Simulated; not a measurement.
# Cs2NaF6Mo, PBEsol: a self-consistent calculation at fixed positions

Program: an electronic-structure code (development build), plane waves with its own PAW datasets. The cell is a known structure type with other elements put in, at an estimated volume. It was generated, and needn't be a real material.

## Input

Lengths are in Å, energies in eV and positions fractional. Keys for the starting density, mixing and convergence are left out.

```yaml
crystal:
  lattice:
    - [0.0, 4.38384, 4.38384]
    - [4.38384, 0.0, 4.38384]
    - [4.38384, 4.38384, 0.0]
  atoms:
    - { symbol: Cs, position: [0.25, 0.25, 0.25] }
    - { symbol: Cs, position: [0.75, 0.75, 0.75] }
    - { symbol: Na, position: [0.5, 0.5, 0.5] }
    - { symbol: F, position: [0.76, 0.24, 0.24] }
    - { symbol: F, position: [0.24, 0.76, 0.24] }
    - { symbol: F, position: [0.24, 0.76, 0.76] }
    - { symbol: F, position: [0.76, 0.24, 0.76] }
    - { symbol: F, position: [0.24, 0.24, 0.76] }
    - { symbol: F, position: [0.76, 0.76, 0.24] }
    - { symbol: Mo, position: [0.0, 0.0, 0.0] }
kpoints:
  mp_grid: { grid: [4, 4, 4], shift: [0.0, 0.0, 0.0] }
magnetization:
  spin_polarized: false
scf:
  occupations: { method: fermi_dirac, width: 0.0344 }
  lower_state_search: "off"
hamiltonian:
  pseudopotentials: { kind: paw }
  xc: pbesol
basis:
  ecutwfc: 420
```

## Result

- Free energy: -22355.6108 eV per cell, -2235.5611 eV per atom (its zero depends on the PAW datasets)
- Energy extrapolated to zero smearing: -22355.5508 eV per cell
- Valence electrons: 83
- k-points at the start of the run: 8
- Spin: not polarised

Electrons near each atom are the smooth valence density's integral over a sphere (radii in Å: Cs 1.40, Na 1.40, F 0.96, Mo 1.40). The spheres may overlap, only waves up to 11 Å⁻¹ are summed, and the values aren't ionic charges.

| Atom | Electrons |
|---|---|
| Cs 1 | 6.70 |
| Cs 2 | 6.70 |
| Na 3 | 8.45 |
| F 4 | 6.68 |
| F 5 | 6.68 |
| F 6 | 6.68 |
| F 7 | 6.68 |
| F 8 | 6.68 |
| F 9 | 6.68 |
| Mo 10 | 12.59 |

Long-wave Fourier components of the smooth valence density, as its integral over the cell times exp(-iG·r), in electrons:

| h k l | d, Å | Re | Im |
|---|---|---|---|
| 0 0 1 | 5.062 | 5.52 | 0.00 |
| 0 1 0 | 5.062 | 5.52 | 0.00 |
| 1 0 0 | 5.062 | 5.52 | 0.00 |
| 1 1 1 | 5.062 | 5.52 | 0.00 |
| 0 1 1 | 4.384 | 20.0 | 0.00 |
| 1 0 1 | 4.384 | 20.0 | 0.00 |
| 1 1 0 | 4.384 | 20.0 | 0.00 |
| 0 1 -1 | 3.100 | 10.0 | 0.00 |
| 1 0 -1 | 3.100 | 10.0 | 0.00 |
| 1 1 2 | 3.100 | 10.0 | 0.00 |
| 1 2 1 | 3.100 | 10.0 | 0.00 |
| 1 -1 0 | 3.100 | 10.0 | 0.00 |
| 2 1 1 | 3.100 | 10.0 | 0.00 |
| 1 1 -1 | 2.644 | -0.27 | 0.00 |

This state isn't known to be the ground state.
